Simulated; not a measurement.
# CHCl3, r2SCAN: a self-consistent calculation at fixed positions

Program: an electronic-structure code (development build), plane waves with its own PAW datasets. The system is an isolated atom, molecule or cluster in a periodic box.

## Input

Lengths are in Å, energies in eV and positions fractional. Keys for the starting density, mixing and convergence are left out.

```yaml
crystal:
  lattice:
    - [11.788784, 0.0, 0.0]
    - [0.0, 12.691318, 0.0]
    - [0.0, 0.0, 12.504284]
  atoms:
    - { symbol: C, position: [0.500314033, 0.517993607, 0.480439054] }
    - { symbol: H, position: [0.579765914, 0.544532456, 0.486217639] }
    - { symbol: Cl, position: [0.420236182, 0.513626779, 0.603811866] }
    - { symbol: Cl, position: [0.49645288, 0.390349435, 0.423242979] }
    - { symbol: Cl, position: [0.420234086, 0.609650565, 0.396188134] }
kpoints:
  mp_grid: { grid: [1, 1, 1], shift: [0.0, 0.0, 0.0] }
magnetization:
  spin_polarized: false
scf:
  occupations: { method: fixed }
  lower_state_search: "off"
hamiltonian:
  pseudopotentials: { kind: paw }
  xc: r2scan
basis:
  ecutwfc: 500
```

## Result

- Free energy: -3519.1158 eV per cell, -703.8232 eV per atom (its zero depends on the PAW datasets)
- Valence electrons: 26
- k-points at the start of the run: 1
- Spin: not polarised

Electrons near each atom are the smooth valence density's integral over a sphere (radii in Å: C 1.06, H 0.66, Cl 1.28). The spheres may overlap, only waves up to 11 Å⁻¹ are summed, and the values aren't ionic charges.

| Atom | Electrons |
|---|---|
| C 1 | 4.25 |
| H 2 | 1.00 |
| Cl 3 | 6.30 |
| Cl 4 | 6.34 |
| Cl 5 | 6.29 |

Long-wave Fourier components of the smooth valence density, as its integral over the cell times exp(-iG·r), in electrons:

| h k l | d, Å | Re | Im |
|---|---|---|---|
| 0 1 0 | 12.691 | -21.8 | 1.25 |
| 0 0 1 | 12.504 | -21.4 | -3.67 |
| 1 0 0 | 11.789 | -23.1 | -6.20 |
| 0 1 1 | 8.907 | 18.3 | 1.27 |
| 0 1 -1 | 8.907 | 17.6 | -2.70 |
| 1 1 0 | 8.637 | 21.4 | 4.59 |
| 1 -1 0 | 8.637 | 17.3 | 5.84 |
| 1 0 1 | 8.578 | 19.0 | 8.17 |
| 1 0 -1 | 8.578 | 19.1 | 1.20 |
| 1 1 1 | 7.107 | -18.0 | -6.59 |
| 1 1 -1 | 7.107 | -17.1 | -0.78 |
| 1 -1 1 | 7.107 | -14.8 | -5.21 |
| 1 -1 -1 | 7.107 | -14.2 | -3.11 |
| 0 2 0 | 6.346 | 12.2 | -2.18 |

This state isn't known to be the ground state.
